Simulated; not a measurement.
# Ba16O16, PBE +U: a self-consistent calculation at fixed positions

Program: an electronic-structure code (development build), plane waves with its own PAW datasets. The cell is a crystal's, with a point defect. It was generated, and needn't be a real material.

## Input

Lengths are in Å, energies in eV and positions fractional. Keys for the starting density, mixing and convergence are left out.

```yaml
crystal:
  lattice:
    - [-5.53187134, 5.53187134, 5.53187134]
    - [5.53187134, -5.53187134, 5.53187134]
    - [5.53187134, 5.53187134, -5.53187134]
  atoms:
    - { symbol: Ba, position: [0.992711955, 0.992711955, 0.0] }
    - { symbol: Ba, position: [0.992711955, 0.25, 0.742711955] }
    - { symbol: Ba, position: [0.0, 0.5, 0.5] }
    - { symbol: Ba, position: [0.0, 0.75, 0.25] }
    - { symbol: Ba, position: [0.25, 0.992711955, 0.742711955] }
    - { symbol: Ba, position: [0.25, 0.25, 0.5] }
    - { symbol: Ba, position: [0.25, 0.507288045, 0.257288045] }
    - { symbol: Ba, position: [0.25, 0.75, 0.0] }
    - { symbol: Ba, position: [0.5, 0.0, 0.5] }
    - { symbol: Ba, position: [0.507288045, 0.25, 0.257288045] }
    - { symbol: Ba, position: [0.507288045, 0.507288045, 0.0] }
    - { symbol: Ba, position: [0.5, 0.75, 0.75] }
    - { symbol: Ba, position: [0.75, 0.0, 0.25] }
    - { symbol: Ba, position: [0.75, 0.25, 0.0] }
    - { symbol: Ba, position: [0.75, 0.5, 0.75] }
    - { symbol: Ba, position: [0.75, 0.75, 0.5] }
    - { symbol: O, position: [0.5, 0.5, 0.5] }
    - { symbol: O, position: [0.5, 0.75, 0.25] }
    - { symbol: O, position: [0.5, 0.0, 0.0] }
    - { symbol: O, position: [0.5, 0.25, 0.75] }
    - { symbol: O, position: [0.75, 0.5, 0.25] }
    - { symbol: O, position: [0.75, 0.75, 0.0] }
    - { symbol: O, position: [0.75, 0.0, 0.75] }
    - { symbol: O, position: [0.75, 0.25, 0.5] }
    - { symbol: O, position: [0.0, 0.5, 0.0] }
    - { symbol: O, position: [0.0, 0.75, 0.75] }
    - { symbol: O, position: [0.0, 0.0, 0.5] }
    - { symbol: O, position: [0.0, 0.25, 0.25] }
    - { symbol: O, position: [0.25, 0.5, 0.75] }
    - { symbol: O, position: [0.25, 0.75, 0.5] }
    - { symbol: O, position: [0.25, 0.0, 0.25] }
    - { symbol: O, position: [0.25, 0.25, 0.0], spin: 1.0 }
kpoints:
  mp_grid: { grid: [3, 3, 3], shift: [0.5, 0.5, 0.5] }
magnetization:
  spin_polarized: true
scf:
  occupations: { method: gaussian, width: 0.0157 }
hamiltonian:
  pseudopotentials: { kind: paw }
  xc: pbe
  hubbard:
    projectors: all-electron-ortho-atomic
    sites: [{ species: O, l: p, u_eff: 5.61 }]
basis:
  ecutwfc: 420
total_charge: 1
```

## Result

- Free energy: -104299.5608 eV per cell, -3259.3613 eV per atom (its zero depends on the PAW datasets)
- Energy extrapolated to zero smearing: -104299.5608 eV per cell
- Valence electrons: 255
- k-points at the start of the run: 14 (the crystal's symmetry wasn't imposed)
- Spin: collinear

Electrons near each atom are the smooth valence density's integral over a sphere (radii in Å: Ba 1.40, O 0.95). The spheres may overlap, only waves up to 11 Å⁻¹ are summed, and the values aren't ionic charges. The spin moments are the program's own, from other spheres that don't overlap.

| Atom | Electrons | Spin moment, μB |
|---|---|---|
| Ba 1 | 7.39 | 0.00 |
| Ba 2 | 7.39 | 0.00 |
| Ba 3 | 7.39 | 0.00 |
| Ba 4 | 7.39 | 0.00 |
| Ba 5 | 7.39 | 0.00 |
| Ba 6 | 7.39 | 0.00 |
| Ba 7 | 7.39 | 0.00 |
| Ba 8 | 7.39 | 0.00 |
| Ba 9 | 7.39 | 0.00 |
| Ba 10 | 7.39 | 0.00 |
| Ba 11 | 7.39 | 0.00 |
| Ba 12 | 7.39 | 0.00 |
| Ba 13 | 7.39 | 0.00 |
| Ba 14 | 7.39 | 0.00 |
| Ba 15 | 7.39 | 0.00 |
| Ba 16 | 7.39 | 0.00 |
| O 17 | 5.66 | 0.00 |
| O 18 | 5.66 | 0.00 |
| O 19 | 5.66 | 0.00 |
| O 20 | 5.66 | 0.00 |
| O 21 | 5.66 | 0.00 |
| O 22 | 5.67 | 0.01 |
| O 23 | 5.66 | 0.00 |
| O 24 | 5.67 | 0.01 |
| O 25 | 5.66 | 0.00 |
| O 26 | 5.66 | 0.00 |
| O 27 | 5.66 | 0.00 |
| O 28 | 5.66 | 0.00 |
| O 29 | 5.66 | 0.00 |
| O 30 | 5.67 | 0.01 |
| O 31 | 5.66 | 0.00 |
| O 32 | 5.44 | 0.91 |

Long-wave Fourier components of the smooth valence density, as its integral over the cell times exp(-iG·r), in electrons:

| h k l | d, Å | Re | Im |
|---|---|---|---|
| 1 0 0 | 7.823 | 0.00 | 1.77 |
| 0 0 1 | 7.823 | -1.77 | 0.00 |
| 0 1 0 | 7.823 | 0.00 | 1.75 |
| 0 1 -1 | 7.823 | 0.00 | 1.75 |
| 1 0 -1 | 7.823 | 0.00 | 1.77 |
| 1 -1 0 | 7.823 | -1.75 | 0.00 |
| 1 1 -1 | 5.532 | 0.41 | 0.00 |
| 1 -1 1 | 5.532 | -0.41 | 0.00 |
| 1 -1 -1 | 5.532 | -0.41 | 0.00 |
| 1 1 0 | 4.517 | 1.34 | 0.00 |
| 1 1 -2 | 4.517 | 1.34 | 0.00 |
| 0 1 1 | 4.517 | 0.00 | 1.34 |
| 0 1 -2 | 4.517 | 0.00 | 1.34 |
| 0 2 -1 | 4.517 | 1.26 | 0.00 |

This state isn't known to be the ground state.
